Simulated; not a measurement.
# NiF6Rh, RPBE: a self-consistent calculation at fixed positions

Program: an electronic-structure code (development build), plane waves with its own PAW datasets. The cell is a known structure type with other elements put in, then strained and with its atoms displaced. It was generated, and needn't be a real material.

## Input

Lengths are in Å, energies in eV and positions fractional. Keys for the starting density, mixing and convergence are left out.

```yaml
crystal:
  lattice:
    - [4.761814, 0.037381, -0.036609]
    - [-2.348534, 4.000914, 0.147426]
    - [-2.403977, 1.459084, 4.437736]
  atoms:
    - { symbol: Ni, position: [0.491711, 0.502073, 0.494775], spin: 2, spin_axis: [-0.45758, 0.27772, 0.84469] }
    - { symbol: F, position: [0.243348, 0.122181, 0.751187] }
    - { symbol: F, position: [0.879888, 0.375255, 0.754345] }
    - { symbol: F, position: [0.618723, 0.751071, 0.746731] }
    - { symbol: F, position: [0.767751, 0.887828, 0.253478] }
    - { symbol: F, position: [0.115232, 0.635393, 0.242654] }
    - { symbol: F, position: [0.371368, 0.23708, 0.253204] }
    - { symbol: Rh, position: [0.987803, 0.996241, 0.003732], spin: -1, spin_axis: [-0.45758, 0.27772, 0.84469] }
kpoints:
  mp_grid: { grid: [5, 5, 4], shift: [0.5, 0.0, 0.0] }
magnetization:
  noncollinear: true
  spin_orbit: false
scf:
  occupations: { method: fermi_dirac }
hamiltonian:
  pseudopotentials: { kind: paw }
  xc: rpbe
basis:
  ecutwfc: 420
```

## Result

- Free energy: -17111.1546 eV per cell, -2138.8943 eV per atom (its zero depends on the PAW datasets)
- Energy extrapolated to zero smearing: -17111.0771 eV per cell
- Valence electrons: 77
- k-points at the start of the run: 51
- Spin: spinor wavefunctions
- Total spin moment of the cell: about (-1.1, 0.7, 2.0) μB

Electrons near each atom are the smooth valence density's integral over a sphere (radii in Å: Ni 1.38, F 0.96, Rh 1.40). The spheres may overlap, only waves up to 11 Å⁻¹ are summed, and the values aren't ionic charges. The spin moments are the program's own, under a smooth weight round each atom that overlaps its neighbours', so an atom can show some of a neighbour's spin and they needn't add up to the total.

| Atom | Electrons | Spin moment (x, y, z), μB |
|---|---|---|
| Ni 1 | 18.67 | -0.74, 0.45, 1.36 |
| F 2 | 6.81 | -0.09, 0.05, 0.16 |
| F 3 | 6.88 | -0.09, 0.06, 0.17 |
| F 4 | 6.80 | -0.07, 0.04, 0.14 |
| F 5 | 6.87 | -0.09, 0.05, 0.17 |
| F 6 | 6.92 | -0.10, 0.06, 0.18 |
| F 7 | 6.79 | -0.07, 0.04, 0.13 |
| Rh 8 | 18.38 | -0.15, 0.09, 0.29 |

Long-wave Fourier components of the smooth valence density, as its integral over the cell times exp(-iG·r), in electrons:

| h k l | d, Å | Re | Im |
|---|---|---|---|
| 0 0 1 | 4.369 | -2.05 | -0.76 |
| 1 0 0 | 3.956 | -1.18 | 0.00 |
| 1 -1 -1 | 3.934 | -1.43 | 0.33 |
| 0 1 0 | 3.771 | -1.22 | 0.47 |
| 0 1 1 | 3.524 | 30.2 | -0.70 |
| 1 0 -1 | 3.462 | 30.5 | 1.97 |
| 1 -1 0 | 3.385 | 30.0 | 0.87 |
| 1 -1 -2 | 2.611 | 17.6 | 1.08 |
| 1 0 1 | 2.590 | 18.2 | 0.69 |
| 0 1 -1 | 2.462 | 16.6 | 0.62 |
| 2 -1 -1 | 2.380 | 6.51 | 2.12 |
| 1 1 0 | 2.349 | 7.41 | 1.20 |
| 1 -2 -1 | 2.316 | 6.65 | 0.70 |
| 0 1 2 | 2.262 | -3.65 | -0.50 |

This state isn't known to be the ground state.
